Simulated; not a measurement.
# Ir2V2, r2SCAN: a self-consistent calculation at fixed positions

Program: an electronic-structure code (development build), plane waves with its own PAW datasets. The cell matches entry 2310206 of the Crystallography Open Database, at 1.044 times its volume per atom.

## Input

Lengths are in Å, energies in eV and positions fractional. Keys for the starting density, mixing and convergence are left out.

```yaml
crystal:
  lattice:
    - [2.936915, 3.426316, 0.0]
    - [2.936915, -3.426316, 0.0]
    - [0.0, 0.0, -2.835992]
  atoms:
    - { symbol: Ir, position: [0.22, 0.78, 0.5], spin: 1.0 }
    - { symbol: Ir, position: [0.78, 0.22, 0.5], spin: -1.0 }
    - { symbol: V, position: [0.28, 0.28, 0.0], spin: 2.0 }
    - { symbol: V, position: [0.72, 0.72, 0.0], spin: -2.0 }
kpoints:
  mp_grid: { grid: [4, 4, 6], shift: [0.5, 0.5, 0.0] }
magnetization:
  spin_polarized: true
scf:
  occupations: { method: fermi_dirac, width: 0.0237 }
hamiltonian:
  pseudopotentials: { kind: paw }
  xc: r2scan
basis:
  ecutwfc: 500
```

## Result

- Free energy: -29733.7976 eV per cell, -7433.4494 eV per atom (its zero depends on the PAW datasets)
- Energy extrapolated to zero smearing: -29733.7961 eV per cell
- Valence electrons: 60
- k-points at the start of the run: 32
- Spin: collinear
- Total spin moment of the cell: about 0.0 μB

Electrons near each atom are the smooth valence density's integral over a sphere (radii in Å: Ir 1.40, V 1.40). The spheres may overlap, only waves up to 11 Å⁻¹ are summed, and the values aren't ionic charges. The spin moments are the program's own, from other spheres that don't overlap.

| Atom | Electrons | Spin moment, μB |
|---|---|---|
| Ir 1 | 16.14 | 0.00 |
| Ir 2 | 16.14 | 0.00 |
| V 3 | 12.42 | 0.85 |
| V 4 | 12.42 | -0.85 |

Long-wave Fourier components of the smooth valence density, as its integral over the cell times exp(-iG·r), in electrons:

| h k l | d, Å | Re | Im |
|---|---|---|---|
| 0 1 0 | 4.460 | 1.02 | 0.00 |
| 1 0 0 | 4.460 | 1.02 | 0.00 |
| 1 -1 0 | 3.426 | -2.58 | 0.00 |
| 1 1 0 | 2.937 | 4.37 | 0.00 |
| 0 0 1 | 2.836 | -2.85 | 0.00 |
| 0 1 1 | 2.393 | -5.40 | 0.00 |
| 0 1 -1 | 2.393 | -5.40 | 0.00 |
| 1 0 1 | 2.393 | -5.40 | 0.00 |
| 1 0 -1 | 2.393 | -5.40 | 0.00 |
| 0 2 0 | 2.230 | -24.4 | 0.00 |
| 2 0 0 | 2.230 | -24.4 | 0.00 |
| 1 -1 1 | 2.185 | 24.8 | 0.00 |
| 1 -1 -1 | 2.185 | 24.8 | 0.00 |
| 1 -2 0 | 2.129 | -9.04 | 0.00 |

This state isn't known to be the ground state.
